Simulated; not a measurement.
# ZrSb2Cd2, a composed functional: a self-consistent calculation at fixed positions

Program: an electronic-structure code (development build), plane waves with its own PAW datasets. The cell is a known structure type with other elements put in, at an estimated volume. It was generated, and needn't be a real material.

## Input

Lengths are in Å, energies in eV and positions fractional. Keys for the starting density, mixing and convergence are left out.

```yaml
crystal:
  lattice:
    - [0.0, 4.658389, 0.0]
    - [4.658389, 0.0, 0.0]
    - [2.329195, 2.329195, -5.940468]
  atoms:
    - { symbol: Zr, position: [0.0, 0.0, 0.0] }
    - { symbol: Sb, position: [0.391, 0.391, 0.218] }
    - { symbol: Sb, position: [0.609, 0.609, 0.782] }
    - { symbol: Cd, position: [0.75, 0.25, 0.5] }
    - { symbol: Cd, position: [0.25, 0.75, 0.5] }
kpoints:
  mp_grid: { grid: [3, 3, 2], shift: [0, 0, 0] }
magnetization:
  spin_polarized: false
scf:
  occupations: { method: fermi_dirac, width: 0.0105 }
hamiltonian:
  pseudopotentials: { kind: paw }
  xc: { exchange: pbe, correlation: pbe, exx: { coeff: 0.364 } }
basis:
  ecutwfc: 420
```

## Result

The hybrid ran on the mesh above. Its free energy and density were then corrected to a 4×4×3 mesh, by adding the change that a PBE run showed between the two meshes.

- Free energy: -33680.4179 eV per cell, -6736.0836 eV per atom (its zero depends on the PAW datasets)
- Valence electrons: 82
- k-points at the start of the run: 8
- Spin: not polarised

Electrons near each atom are the smooth valence density's integral over a sphere (radii in Å: Zr 1.40, Sb 1.40, Cd 1.40). The spheres may overlap, only waves up to 11 Å⁻¹ are summed, and the values aren't ionic charges.

| Atom | Electrons |
|---|---|
| Zr 1 | 9.61 |
| Sb 2 | 13.26 |
| Sb 3 | 13.26 |
| Cd 4 | 18.77 |
| Cd 5 | 18.77 |

Long-wave Fourier components of the smooth valence density, as its integral over the cell times exp(-iG·r), in electrons:

| h k l | d, Å | Re | Im |
|---|---|---|---|
| 0 0 1 | 5.941 | -20.9 | 0.00 |
| 0 1 0 | 4.337 | -9.44 | 0.00 |
| 0 1 1 | 4.337 | -9.44 | 0.00 |
| 1 0 0 | 4.337 | -9.44 | 0.00 |
| 1 0 1 | 4.337 | -9.44 | 0.00 |
| 1 1 1 | 3.294 | -3.03 | 0.00 |
| 1 -1 0 | 3.294 | -3.07 | 0.00 |
| 0 1 2 | 3.017 | 14.0 | 0.00 |
| 1 0 2 | 3.017 | 14.0 | 0.00 |
| 0 1 -1 | 3.017 | 14.0 | 0.00 |
| 1 0 -1 | 3.017 | 14.0 | 0.00 |
| 0 0 2 | 2.970 | 16.0 | 0.00 |
| 1 1 0 | 2.881 | 35.0 | 0.00 |
| 1 1 2 | 2.881 | 35.1 | 0.00 |

This state isn't known to be the ground state.
